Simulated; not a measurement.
# IrLa2In8, a composed functional: a self-consistent calculation at fixed positions

Program: an electronic-structure code (development build), plane waves with its own PAW datasets. The cell is strained, with displaced atoms. It was generated, and needn't be a real material.

## Input

Lengths are in Å, energies in eV and positions fractional. Keys for the starting density, mixing and convergence are left out.

```yaml
crystal:
  lattice:
    - [4.878674, -0.024795, -0.067319]
    - [-0.024795, 4.723555, 0.045263]
    - [-0.176123, 0.118419, 12.056702]
  atoms:
    - { symbol: Ir, position: [0.006111, 0.010556, 0.494963] }
    - { symbol: La, position: [0.007483, 0.989756, 0.803395] }
    - { symbol: La, position: [0.997083, 0.000568, 0.198449] }
    - { symbol: In, position: [0.499654, 0.012692, 0.997475] }
    - { symbol: In, position: [0.994677, 0.499301, 0.99892] }
    - { symbol: In, position: [0.006921, 0.481058, 0.62108] }
    - { symbol: In, position: [0.502578, 0.995241, 0.619221] }
    - { symbol: In, position: [0.992882, 0.505373, 0.382479] }
    - { symbol: In, position: [0.51044, 0.998784, 0.378488] }
    - { symbol: In, position: [0.508102, 0.514863, 0.801936] }
    - { symbol: In, position: [0.502747, 0.495047, 0.198412] }
kpoints:
  mp_grid: { grid: [4, 4, 2], shift: [0.5, 0.0, 0.0] }
magnetization:
  spin_polarized: false
scf:
  occupations: { method: methfessel_paxton, width: 0.2649 }
  lower_state_search: "off"
hamiltonian:
  pseudopotentials: { kind: paw }
  xc: { exchange: r2scan, correlation: pbe }
basis:
  ecutwfc: 500
```

## Result

- Free energy: -69372.0661 eV per cell, -6306.5515 eV per atom (its zero depends on the PAW datasets)
- Energy extrapolated to zero smearing: -69372.0669 eV per cell
- Valence electrons: 143
- k-points at the start of the run: 16
- Spin: not polarised

Electrons near each atom are the smooth valence density's integral over a sphere (radii in Å: Ir 1.40, La 1.40, In 1.40). The spheres may overlap, only waves up to 11 Å⁻¹ are summed, and the values aren't ionic charges.

| Atom | Electrons |
|---|---|
| Ir 1 | 15.99 |
| La 2 | 8.27 |
| La 3 | 8.26 |
| In 4 | 11.41 |
| In 5 | 11.42 |
| In 6 | 11.52 |
| In 7 | 11.47 |
| In 8 | 11.55 |
| In 9 | 11.50 |
| In 10 | 11.43 |
| In 11 | 11.43 |

Long-wave Fourier components of the smooth valence density, as its integral over the cell times exp(-iG·r), in electrons:

| h k l | d, Å | Re | Im |
|---|---|---|---|
| 0 0 1 | 12.052 | -13.3 | -0.21 |
| 0 0 2 | 6.026 | 9.16 | 1.62 |
| 1 0 0 | 4.877 | 7.68 | 1.13 |
| 0 1 0 | 4.723 | 7.44 | -1.18 |
| 1 0 -1 | 4.566 | -16.6 | 0.65 |
| 1 0 1 | 4.477 | -14.5 | 0.10 |
| 0 1 1 | 4.426 | -16.0 | 0.18 |
| 0 1 -1 | 4.369 | -14.5 | 1.27 |
| 0 0 3 | 4.017 | 4.46 | -0.47 |
| 1 0 -2 | 3.844 | 19.2 | -1.18 |
| 0 1 2 | 3.752 | 15.4 | -1.26 |
| 1 0 2 | 3.740 | 16.7 | 0.15 |
| 0 1 -2 | 3.683 | 19.2 | -3.24 |
| 1 -1 0 | 3.410 | -12.6 | 0.61 |

This state isn't known to be the ground state.
